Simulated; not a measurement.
# HgGe2S4, B3LYP: a self-consistent calculation at fixed positions

Program: an electronic-structure code (development build), plane waves with its own PAW datasets. The cell is a known structure type with other elements put in, then strained and with its atoms displaced. It was generated, and needn't be a real material.

## Input

Lengths are in Å, energies in eV and positions fractional. Keys for the starting density, mixing and convergence are left out.

```yaml
crystal:
  lattice:
    - [0.004606, 5.523445, -0.006499]
    - [5.533929, 0.004606, 0.001069]
    - [2.768274, 2.770063, -5.127166]
  atoms:
    - { symbol: Hg, position: [0.917817, 0.022466, 0.030572] }
    - { symbol: Ge, position: [0.463766, 0.468246, 0.005592] }
    - { symbol: Ge, position: [0.736557, 0.215345, 0.528833] }
    - { symbol: S, position: [0.356716, 0.37849, 0.72603] }
    - { symbol: S, position: [0.550246, 0.114859, 0.318304] }
    - { symbol: S, position: [0.858905, 0.867113, 0.743489] }
    - { symbol: S, position: [0.104571, 0.610376, 0.258066] }
kpoints:
  mp_grid: { grid: [2, 2, 2], shift: [0, 0, 0] }
magnetization:
  spin_polarized: false
scf:
  occupations: { method: methfessel_paxton, width: 0.0731 }
hamiltonian:
  pseudopotentials: { kind: paw }
  xc: b3lyp
basis:
  ecutwfc: 420
```

## Result

The hybrid ran on the mesh above. Its free energy and density were then corrected to a 4×4×4 mesh, by adding the change that a BLYP run showed between the two meshes.

- Free energy: -26063.6565 eV per cell, -3723.3795 eV per atom (its zero depends on the PAW datasets)
- Valence electrons: 72
- k-points at the start of the run: 8
- Spin: not polarised

Electrons near each atom are the smooth valence density's integral over a sphere (radii in Å: Hg 1.40, Ge 1.40, S 1.32). The spheres may overlap, only waves up to 11 Å⁻¹ are summed, and the values aren't ionic charges.

| Atom | Electrons |
|---|---|
| Hg 1 | 18.74 |
| Ge 2 | 13.01 |
| Ge 3 | 13.21 |
| S 4 | 5.41 |
| S 5 | 5.53 |
| S 6 | 5.48 |
| S 7 | 5.36 |

Long-wave Fourier components of the smooth valence density, as its integral over the cell times exp(-iG·r), in electrons:

| h k l | d, Å | Re | Im |
|---|---|---|---|
| 0 0 1 | 5.124 | 13.5 | -1.08 |
| 0 1 0 | 4.870 | 6.88 | -15.9 |
| 0 1 1 | 4.869 | 2.56 | 5.97 |
| 1 0 1 | 4.867 | 3.33 | -8.28 |
| 1 0 0 | 4.857 | 1.11 | 15.7 |
| 1 1 1 | 3.913 | 14.1 | 4.94 |
| 1 -1 0 | 3.906 | 12.2 | 9.96 |
| 1 1 2 | 3.112 | 33.0 | -8.06 |
| 1 -1 1 | 3.109 | 29.7 | 13.8 |
| 1 1 0 | 3.108 | 27.6 | 22.5 |
| 1 -1 -1 | 3.104 | 30.4 | 0.28 |
| 1 0 2 | 2.909 | 3.99 | 8.60 |
| 0 1 -1 | 2.908 | -1.19 | 7.48 |
| 0 1 2 | 2.906 | 1.25 | -15.6 |

This state isn't known to be the ground state.
